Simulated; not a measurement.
# PdSiCu2S4, PBE: a self-consistent calculation at fixed positions

Program: an electronic-structure code (development build), plane waves with its own PAW datasets. The cell is a known structure type with other elements put in, then strained and with its atoms displaced. It was generated, and needn't be a real material.

## Input

Lengths are in Å, energies in eV and positions fractional. Keys for the starting density, mixing and convergence are left out.

```yaml
crystal:
  lattice:
    - [-0.019137, 5.244717, -0.109725]
    - [5.280869, -0.019137, -0.034689]
    - [2.664854, 2.720297, -5.166724]
  atoms:
    - { symbol: Pd, position: [0.981763, 0.99198, 0.021342] }
    - { symbol: Si, position: [0.545139, 0.521712, 0.970856] }
    - { symbol: Cu, position: [0.758116, 0.284746, 0.473971] }
    - { symbol: Cu, position: [0.202058, 0.770585, 0.515351] }
    - { symbol: S, position: [0.42096, 0.382708, 0.745763] }
    - { symbol: S, position: [0.633841, 0.148559, 0.248444] }
    - { symbol: S, position: [0.852464, 0.864046, 0.738741] }
    - { symbol: S, position: [0.165728, 0.624241, 0.235357] }
kpoints:
  mp_grid: { grid: [4, 4, 4], shift: [0.5, 0.0, 0.0] }
magnetization:
  spin_polarized: false
scf:
  occupations: { method: fermi_dirac }
  lower_state_search: "off"
hamiltonian:
  pseudopotentials: { kind: paw }
  xc: pbe
basis:
  ecutwfc: 420
```

## Result

- Free energy: -24468.9762 eV per cell, -3058.6220 eV per atom (its zero depends on the PAW datasets)
- Energy extrapolated to zero smearing: -24468.8960 eV per cell
- Valence electrons: 84
- k-points at the start of the run: 32
- Spin: not polarised

Electrons near each atom are the smooth valence density's integral over a sphere (radii in Å: Pd 1.40, Si 1.40, Cu 1.40, S 1.32). The spheres may overlap, only waves up to 11 Å⁻¹ are summed, and the values aren't ionic charges.

| Atom | Electrons |
|---|---|
| Pd 1 | 17.47 |
| Si 2 | 4.18 |
| Cu 3 | 19.04 |
| Cu 4 | 18.89 |
| S 5 | 5.55 |
| S 6 | 5.65 |
| S 7 | 5.95 |
| S 8 | 5.57 |

Long-wave Fourier components of the smooth valence density, as its integral over the cell times exp(-iG·r), in electrons:

| h k l | d, Å | Re | Im |
|---|---|---|---|
| 0 0 1 | 5.091 | -16.3 | -2.73 |
| 1 0 1 | 4.742 | 9.29 | -1.32 |
| 0 1 1 | 4.713 | 8.55 | -0.75 |
| 0 1 0 | 4.662 | 10.2 | 1.26 |
| 1 0 0 | 4.582 | 16.5 | 3.90 |
| 1 -1 0 | 3.734 | -14.9 | -8.63 |
| 1 1 1 | 3.706 | -16.3 | -0.66 |
| 1 1 2 | 3.054 | 41.5 | -11.2 |
| 1 -1 1 | 3.041 | 40.7 | 19.4 |
| 1 -1 -1 | 2.982 | 37.9 | -0.70 |
| 1 1 0 | 2.942 | 41.6 | 9.86 |
| 1 0 2 | 2.905 | 8.92 | -3.13 |
| 0 1 2 | 2.873 | 17.1 | -3.09 |
| 0 1 -1 | 2.838 | 15.3 | 1.28 |

This state isn't known to be the ground state.
